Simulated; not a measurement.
# Cu2Cd2Se2, PBE +U: a self-consistent calculation at fixed positions

Program: an electronic-structure code (development build), plane waves with its own PAW datasets. The cell is a known structure type with other elements put in, then strained and with its atoms displaced. It was generated, and needn't be a real material.

## Input

Lengths are in Å, energies in eV and positions fractional. Keys for the starting density, mixing and convergence are left out.

```yaml
crystal:
  lattice:
    - [4.32089, 0.100557, 0.074863]
    - [0.099699, 4.244145, 0.073598]
    - [0.115076, 0.114104, 6.727264]
  atoms:
    - { symbol: Cu, position: [0.279254, 0.724065, 0.099909], spin: 1, spin_axis: [-0.92674, -0.30023, 0.22589] }
    - { symbol: Cu, position: [0.739578, 0.261842, 0.91296], spin: 1, spin_axis: [0.80762, 0.58968, -0.0049] }
    - { symbol: Cd, position: [0.228448, 0.278599, 0.449195] }
    - { symbol: Cd, position: [0.74093, 0.746369, 0.536427] }
    - { symbol: Se, position: [0.253879, 0.289602, 0.881532] }
    - { symbol: Se, position: [0.776852, 0.730378, 0.153885] }
kpoints:
  mp_grid: { grid: [4, 4, 3], shift: [0.5, 0.5, 0.5] }
magnetization:
  noncollinear: true
  spin_orbit: false
scf:
  occupations: { method: gaussian, width: 0.043 }
hamiltonian:
  pseudopotentials: { kind: paw }
  xc: pbe
  hubbard:
    projectors: all-electron-ortho-atomic
    sites: [{ species: Cu, l: d, u: 6.73, j: 0.56 }]
basis:
  ecutwfc: 420
```

## Result

- Free energy: -40694.5331 eV per cell, -6782.4222 eV per atom (its zero depends on the PAW datasets)
- Energy extrapolated to zero smearing: -40694.5301 eV per cell
- Valence electrons: 110
- k-points at the start of the run: 48
- Spin: spinor wavefunctions
- Total spin moment of the cell: about (-0.1, 0.0, 0.1) μB

Electrons near each atom are the smooth valence density's integral over a sphere (radii in Å: Cu 1.40, Cd 1.40, Se 1.40). The spheres may overlap, only waves up to 11 Å⁻¹ are summed, and the values aren't ionic charges. The spin moments are the program's own, under a smooth weight round each atom that overlaps its neighbours', so an atom can show some of a neighbour's spin and they needn't add up to the total.

| Atom | Electrons | Spin moment (x, y, z), μB |
|---|---|---|
| Cu 1 | 18.95 | -0.01, 0.00, 0.01 |
| Cu 2 | 18.91 | -0.01, 0.00, 0.00 |
| Cd 3 | 18.63 | 0.00, 0.00, 0.00 |
| Cd 4 | 18.68 | -0.01, 0.00, 0.01 |
| Se 5 | 15.36 | -0.02, 0.01, 0.01 |
| Se 6 | 15.36 | -0.02, 0.01, 0.01 |

Eigenvalues of the Hubbard occupation matrices (spin and orbital together):

- Cu 1 3d: 0.95 0.95 0.99 0.99 0.99 0.99 0.99 0.99 1.00 1.00
- Cu 2 3d: 0.95 0.95 0.99 0.99 0.99 0.99 0.99 0.99 1.00 1.00

Long-wave Fourier components of the smooth valence density, as its integral over the cell times exp(-iG·r), in electrons:

| h k l | d, Å | Re | Im |
|---|---|---|---|
| 0 0 1 | 6.721 | 13.8 | -4.91 |
| 1 0 0 | 4.316 | -0.96 | 0.16 |
| 0 1 0 | 4.239 | -11.9 | 0.34 |
| 1 0 1 | 3.688 | -10.6 | -3.31 |
| 0 1 1 | 3.640 | 23.9 | -2.39 |
| 1 0 -1 | 3.578 | 3.77 | -0.15 |
| 0 1 -1 | 3.533 | -30.0 | -4.05 |
| 0 0 2 | 3.361 | 33.0 | 2.00 |
| 1 1 0 | 3.096 | -19.5 | 2.60 |
| 1 -1 0 | 2.957 | 18.7 | 6.78 |
| 1 1 1 | 2.865 | 34.1 | 4.48 |
| 1 1 -1 | 2.762 | 35.8 | 0.49 |
| 1 -1 -1 | 2.707 | -33.9 | -0.23 |
| 1 -1 1 | 2.706 | -31.9 | -3.60 |

This state isn't known to be the ground state.
